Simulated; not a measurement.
# LaCo2B2, PBE: a self-consistent calculation at fixed positions

Program: an electronic-structure code (development build), plane waves with its own PAW datasets. The cell matches entry 1510997 of the Crystallography Open Database, at 1.030 times its volume per atom.

## Input

Lengths are in Å, energies in eV and positions fractional. Keys for the starting density, mixing and convergence are left out.

```yaml
crystal:
  lattice:
    - [0.0, 3.65478, 0.0]
    - [3.65478, 0.0, 0.0]
    - [1.82739, 1.82739, -5.162607]
  atoms:
    - { symbol: La, position: [0.0, 0.0, 0.0] }
    - { symbol: Co, position: [0.75, 0.25, 0.5] }
    - { symbol: Co, position: [0.25, 0.75, 0.5] }
    - { symbol: B, position: [0.375, 0.375, 0.25] }
    - { symbol: B, position: [0.625, 0.625, 0.75] }
kpoints:
  mp_grid: { grid: [5, 5, 4], shift: [0.0, 0.0, 0.0] }
magnetization:
  spin_polarized: false
scf:
  occupations: { method: fermi_dirac }
  lower_state_search: "off"
hamiltonian:
  pseudopotentials: { kind: paw }
  xc: pbe
basis:
  ecutwfc: 420
```

## Result

- Free energy: -16815.1017 eV per cell, -3363.0203 eV per atom (its zero depends on the PAW datasets)
- Energy extrapolated to zero smearing: -16815.0446 eV per cell
- Valence electrons: 51
- k-points at the start of the run: 33
- Spin: not polarised

Electrons near each atom are the smooth valence density's integral over a sphere (radii in Å: La 1.40, Co 1.39, B 1.15). The spheres may overlap, only waves up to 11 Å⁻¹ are summed, and the values aren't ionic charges.

| Atom | Electrons |
|---|---|
| La 1 | 8.35 |
| Co 2 | 16.88 |
| Co 3 | 16.88 |
| B 4 | 2.60 |
| B 5 | 2.60 |

Long-wave Fourier components of the smooth valence density, as its integral over the cell times exp(-iG·r), in electrons:

| h k l | d, Å | Re | Im |
|---|---|---|---|
| 0 0 1 | 5.163 | -22.9 | 0.00 |
| 0 1 0 | 3.445 | 2.65 | 0.00 |
| 0 1 1 | 3.445 | 2.65 | 0.00 |
| 1 0 0 | 3.445 | 2.65 | 0.00 |
| 1 0 1 | 3.445 | 2.65 | 0.00 |
| 1 1 1 | 2.584 | -18.0 | 0.00 |
| 1 -1 0 | 2.584 | -18.1 | 0.00 |
| 0 0 2 | 2.581 | 23.9 | 0.00 |
| 0 1 2 | 2.506 | 4.11 | 0.00 |
| 0 1 -1 | 2.506 | 4.11 | 0.00 |
| 1 0 2 | 2.506 | 4.11 | 0.00 |
| 1 0 -1 | 2.506 | 4.11 | 0.00 |
| 1 1 0 | 2.311 | 23.7 | 0.00 |
| 1 1 2 | 2.311 | 23.7 | 0.00 |

This state isn't known to be the ground state.
